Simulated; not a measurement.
# Ir4Dy4Si4, PBE: a self-consistent calculation at fixed positions

Program: an electronic-structure code (development build), plane waves with its own PAW datasets. The cell is strained, with displaced atoms. It was generated, and needn't be a real material.

## Input

Lengths are in Å, energies in eV and positions fractional. Keys for the starting density, mixing and convergence are left out.

```yaml
crystal:
  lattice:
    - [7.00118, 0.104476, 0.018122]
    - [0.064262, 4.325367, 0.079201]
    - [0.019774, 0.140506, 7.38346]
  atoms:
    - { symbol: Ir, position: [0.166963, 0.256583, 0.036057] }
    - { symbol: Ir, position: [0.340739, 0.754696, 0.5672] }
    - { symbol: Ir, position: [0.663012, 0.269207, 0.426857] }
    - { symbol: Ir, position: [0.85612, 0.786738, 0.931641] }
    - { symbol: Dy, position: [0.019035, 0.223372, 0.674182] }
    - { symbol: Dy, position: [0.47447, 0.766448, 0.17735] }
    - { symbol: Dy, position: [0.490351, 0.233503, 0.821219] }
    - { symbol: Dy, position: [0.983065, 0.741477, 0.311885] }
    - { symbol: Si, position: [0.25474, 0.23919, 0.369924] }
    - { symbol: Si, position: [0.253856, 0.784238, 0.894386] }
    - { symbol: Si, position: [0.754084, 0.222824, 0.110843] }
    - { symbol: Si, position: [0.777454, 0.750241, 0.644982] }
kpoints:
  mp_grid: { grid: [3, 4, 3], shift: [0.5, 0.0, 0.0] }
magnetization:
  spin_polarized: false
scf:
  occupations: { method: fermi_dirac }
  lower_state_search: "off"
hamiltonian:
  pseudopotentials: { kind: paw }
  xc: pbe
basis:
  ecutwfc: 420
```

## Result

- Free energy: -92699.4207 eV per cell, -7724.9517 eV per atom (its zero depends on the PAW datasets)
- Energy extrapolated to zero smearing: -92697.9715 eV per cell
- Valence electrons: 164
- k-points at the start of the run: 19
- Spin: not polarised

Electrons near each atom are the smooth valence density's integral over a sphere (radii in Å: Ir 1.40, Dy 1.40, Si 1.40). The spheres may overlap, only waves up to 11 Å⁻¹ are summed, and the values aren't ionic charges.

| Atom | Electrons |
|---|---|
| Ir 1 | 16.07 |
| Ir 2 | 15.89 |
| Ir 3 | 15.84 |
| Ir 4 | 16.11 |
| Dy 5 | 18.10 |
| Dy 6 | 18.06 |
| Dy 7 | 18.09 |
| Dy 8 | 17.99 |
| Si 9 | 3.44 |
| Si 10 | 3.80 |
| Si 11 | 3.55 |
| Si 12 | 3.67 |

Long-wave Fourier components of the smooth valence density, as its integral over the cell times exp(-iG·r), in electrons:

| h k l | d, Å | Re | Im |
|---|---|---|---|
| 0 0 1 | 7.380 | 2.64 | 1.99 |
| 1 0 0 | 6.999 | 1.35 | -5.32 |
| 1 0 1 | 5.090 | 3.67 | -1.35 |
| 1 0 -1 | 5.067 | -4.58 | -4.69 |
| 0 1 0 | 4.322 | 7.32 | -0.07 |
| 0 1 1 | 3.791 | 33.7 | 4.94 |
| 1 1 0 | 3.727 | -0.52 | 1.71 |
| 0 0 2 | 3.690 | -2.88 | 2.66 |
| 0 1 -1 | 3.670 | -25.5 | -4.86 |
| 1 -1 0 | 3.629 | 1.75 | -1.39 |
| 2 0 0 | 3.499 | 29.7 | 8.08 |
| 1 1 1 | 3.374 | -29.2 | 3.58 |
| 1 -1 -1 | 3.295 | 28.2 | -5.79 |
| 1 1 -1 | 3.281 | -28.9 | 6.76 |

This state isn't known to be the ground state.
